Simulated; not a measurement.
# ReCl6Rb2, PBE: a self-consistent calculation at fixed positions

Program: an electronic-structure code (development build), plane waves with its own PAW datasets. The cell is a slab in vacuum. It was generated, and needn't be a real material.

## Input

Lengths are in Å, energies in eV and positions fractional. Keys for the starting density, mixing and convergence are left out.

```yaml
crystal:
  lattice:
    - [6.861746, 0.0, 0.0]
    - [-0.046299, -5.361891, 0.0]
    - [0.0, 0.0, 19.81621462]
  atoms:
    - { symbol: Re, position: [0.249794, 0.989642, 0.50529467] }
    - { symbol: Cl, position: [0.452918, 0.220184, 0.4552132] }
    - { symbol: Cl, position: [0.232267, 0.172215, 0.59732005] }
    - { symbol: Cl, position: [0.044012, 0.237671, 0.45923844] }
    - { symbol: Cl, position: [0.477289, 0.767073, 0.52594709] }
    - { symbol: Cl, position: [0.269074, 0.801587, 0.40267995] }
    - { symbol: Cl, position: [0.036834, 0.772831, 0.54795489] }
    - { symbol: Rb, position: [0.74424, 0.323444, 0.59671506] }
    - { symbol: Rb, position: [0.745651, 0.670922, 0.40288969] }
kpoints:
  mp_grid: { grid: [3, 4, 1], shift: [0.5, 0.5, 0.0] }
magnetization:
  spin_polarized: false
scf:
  occupations: { method: fermi_dirac }
hamiltonian:
  pseudopotentials: { kind: paw }
  xc: pbe
basis:
  ecutwfc: 420
```

## Result

- Free energy: -23884.4914 eV per cell, -2653.8324 eV per atom (its zero depends on the PAW datasets)
- Energy extrapolated to zero smearing: -23884.3500 eV per cell
- Valence electrons: 75
- k-points at the start of the run: 6
- Spin: not polarised

Electrons near each atom are the smooth valence density's integral over a sphere (radii in Å: Re 1.40, Cl 1.28, Rb 1.40). The spheres may overlap, only waves up to 11 Å⁻¹ are summed, and the values aren't ionic charges.

| Atom | Electrons |
|---|---|
| Re 1 | 15.28 |
| Cl 2 | 6.54 |
| Cl 3 | 6.54 |
| Cl 4 | 6.46 |
| Cl 5 | 6.65 |
| Cl 6 | 6.38 |
| Cl 7 | 6.60 |
| Rb 8 | 7.44 |
| Rb 9 | 7.44 |

Long-wave Fourier components of the smooth valence density, as its integral over the cell times exp(-iG·r), in electrons:

| h k l | d, Å | Re | Im |
|---|---|---|---|
| 0 0 1 | 19.816 | -67.2 | -0.07 |
| 0 0 2 | 9.908 | 47.4 | 0.06 |
| 1 0 0 | 6.862 | -0.55 | -16.7 |
| 0 0 3 | 6.605 | -23.7 | 0.09 |
| 1 0 1 | 6.484 | 0.66 | 18.2 |
| 1 0 -1 | 6.484 | 0.56 | 14.8 |
| 1 0 2 | 5.641 | -0.90 | -18.8 |
| 1 0 -2 | 5.641 | -0.65 | -13.1 |
| 0 1 0 | 5.362 | 13.3 | 1.07 |
| 0 1 1 | 5.176 | -6.26 | -0.12 |
| 0 1 -1 | 5.176 | -20.3 | -2.00 |
| 0 0 4 | 4.954 | 4.70 | -0.37 |
| 1 0 3 | 4.759 | 1.29 | 18.0 |
| 1 0 -3 | 4.759 | 0.79 | 12.0 |

This state isn't known to be the ground state.
